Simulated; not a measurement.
# Si2O6K4, PBEsol: a self-consistent calculation at fixed positions

Program: an electronic-structure code (development build), plane waves with its own PAW datasets. The cell is a known structure type with other elements put in, at an estimated volume. It was generated, and needn't be a real material. It carries a charge of +2 e.

## Input

Lengths are in Å, energies in eV and positions fractional. Keys for the starting density, mixing and convergence are left out.

```yaml
crystal:
  lattice:
    - [0.0, 6.782034, 0.0]
    - [5.875134, -3.391017, 0.0]
    - [0.0, 0.0, -5.418868]
  atoms:
    - { symbol: Si, position: [0.166, 0.0, 0.437] }
    - { symbol: Si, position: [0.834, 0.0, 0.937] }
    - { symbol: O, position: [0.416, 0.26, 0.5] }
    - { symbol: O, position: [0.584, 0.74, 0.0] }
    - { symbol: O, position: [0.156, 0.74, 0.5] }
    - { symbol: O, position: [0.844, 0.26, 0.0] }
    - { symbol: K, position: [0.505, 0.332, 0.0] }
    - { symbol: K, position: [0.495, 0.668, 0.5] }
    - { symbol: K, position: [0.173, 0.668, 0.0] }
    - { symbol: K, position: [0.827, 0.332, 0.5] }
    - { symbol: O, position: [0.077, 0.0, 0.105] }
    - { symbol: O, position: [0.923, 0.0, 0.605] }
kpoints:
  mp_grid: { grid: [3, 3, 4], shift: [0.0, 0.0, 0.0] }
magnetization:
  spin_polarized: false
scf:
  occupations: { method: fermi_dirac }
  lower_state_search: "off"
hamiltonian:
  pseudopotentials: { kind: paw }
  xc: pbesol
total_charge: 2
basis:
  ecutwfc: 420
```

## Result

- Free energy: -10687.6075 eV per cell, -890.6340 eV per atom (its zero depends on the PAW datasets)
- Energy extrapolated to zero smearing: -10687.4255 eV per cell
- Valence electrons: 78
- k-points at the start of the run: 12
- Spin: not polarised

Electrons near each atom are the smooth valence density's integral over a sphere (radii in Å: Si 1.40, O 0.95, K 1.40). The spheres may overlap, only waves up to 11 Å⁻¹ are summed, and the values aren't ionic charges.

| Atom | Electrons |
|---|---|
| Si 1 | 4.50 |
| Si 2 | 4.50 |
| O 3 | 5.53 |
| O 4 | 5.53 |
| O 5 | 5.53 |
| O 6 | 5.53 |
| K 7 | 7.85 |
| K 8 | 7.85 |
| K 9 | 7.85 |
| K 10 | 7.85 |
| O 11 | 5.58 |
| O 12 | 5.58 |

Long-wave Fourier components of the smooth valence density, as the integral over the cell of the density times exp(-iG·r), in electrons:

| h k l | d, Å | Re | Im |
|---|---|---|---|
| 0 1 0 | 5.875 | 0.35 | 0.00 |
| 1 0 0 | 5.874 | 1.14 | 0.00 |
| 1 -1 0 | 5.874 | 1.14 | 0.00 |
| 1 0 1 | 3.983 | -3.96 | 1.89 |
| 1 0 -1 | 3.983 | 3.96 | 1.89 |
| 1 -1 1 | 3.983 | -3.96 | 1.89 |
| 1 -1 -1 | 3.983 | 3.96 | 1.89 |
| 1 1 0 | 3.392 | 24.9 | 0.00 |
| 1 -2 0 | 3.392 | 24.9 | 0.00 |
| 2 -1 0 | 3.391 | -23.0 | 0.00 |
| 0 2 0 | 2.938 | -17.6 | 0.00 |
| 2 0 0 | 2.937 | 9.46 | 0.00 |
| 2 -2 0 | 2.937 | 9.46 | 0.00 |
| 1 1 1 | 2.875 | -2.90 | 1.49 |

This state isn't known to be the ground state.
